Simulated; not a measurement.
# F2Ba2O2W, PBE with spin-orbit coupling: a self-consistent calculation at fixed positions

Program: an electronic-structure code (development build), plane waves with its own PAW datasets. The cell is a known structure type with other elements put in, at an estimated volume. It was generated, and needn't be a real material.

## Input

Lengths are in Å, energies in eV and positions fractional. Keys for the starting density, mixing and convergence are left out.

```yaml
crystal:
  lattice:
    - [0.0, 4.106388, 0.0]
    - [4.106388, 0.0, 0.0]
    - [2.053194, 2.053194, -6.966269]
  atoms:
    - { symbol: F, position: [0.75, 0.25, 0.5] }
    - { symbol: F, position: [0.25, 0.75, 0.5] }
    - { symbol: Ba, position: [0.3652, 0.3652, 0.2696] }
    - { symbol: Ba, position: [0.6348, 0.6348, 0.7304] }
    - { symbol: O, position: [0.5, 0.0, 0.0] }
    - { symbol: O, position: [0.0, 0.5, 0.0] }
    - { symbol: W, position: [0.0, 0.0, 0.0], spin: 1, spin_axis: [0.27205, 0.27205, -0.92303] }
kpoints:
  mp_grid: { grid: [5, 5, 3], shift: [0.5, 0.5, 0.0] }
magnetization:
  noncollinear: true
  spin_orbit: true
scf:
  occupations: { method: fermi_dirac }
hamiltonian:
  pseudopotentials: { kind: paw_fr }
  xc: pbe
basis:
  ecutwfc: 420
```

## Result

- Free energy: -25077.0492 eV per cell, -3582.4356 eV per atom (its zero depends on the PAW datasets)
- Energy extrapolated to zero smearing: -25077.0223 eV per cell
- Valence electrons: 60
- k-points at the start of the run: 24
- Spin: spinor wavefunctions, with every site's spin moment under 0.01 μB

Electrons near each atom are the smooth valence density's integral over a sphere (radii in Å: F 0.96, Ba 1.40, O 0.95, W 1.40). The spheres may overlap, only waves up to 11 Å⁻¹ are summed, and the values aren't ionic charges.

| Atom | Electrons |
|---|---|
| F 1 | 6.72 |
| F 2 | 6.72 |
| Ba 3 | 7.45 |
| Ba 4 | 7.45 |
| O 5 | 5.72 |
| O 6 | 5.72 |
| W 7 | 12.61 |

Long-wave Fourier components of the smooth valence density, as its integral over the cell times exp(-iG·r), in electrons:

| h k l | d, Å | Re | Im |
|---|---|---|---|
| 0 0 1 | 6.966 | 8.08 | 0.00 |
| 0 1 0 | 3.939 | 2.56 | 0.00 |
| 0 1 1 | 3.939 | 2.56 | 0.00 |
| 1 0 0 | 3.939 | 2.56 | 0.00 |
| 1 0 1 | 3.939 | 2.56 | 0.00 |
| 0 0 2 | 3.483 | 21.1 | 0.00 |
| 0 1 2 | 3.076 | 13.4 | 0.00 |
| 0 1 -1 | 3.076 | 13.4 | 0.00 |
| 1 0 2 | 3.076 | 13.4 | 0.00 |
| 1 0 -1 | 3.076 | 13.4 | 0.00 |
| 1 1 1 | 2.904 | -5.92 | 0.00 |
| 1 -1 0 | 2.904 | -5.92 | 0.00 |
| 1 1 0 | 2.680 | 7.90 | 0.00 |
| 1 1 2 | 2.680 | 7.90 | 0.00 |

This state isn't known to be the ground state.
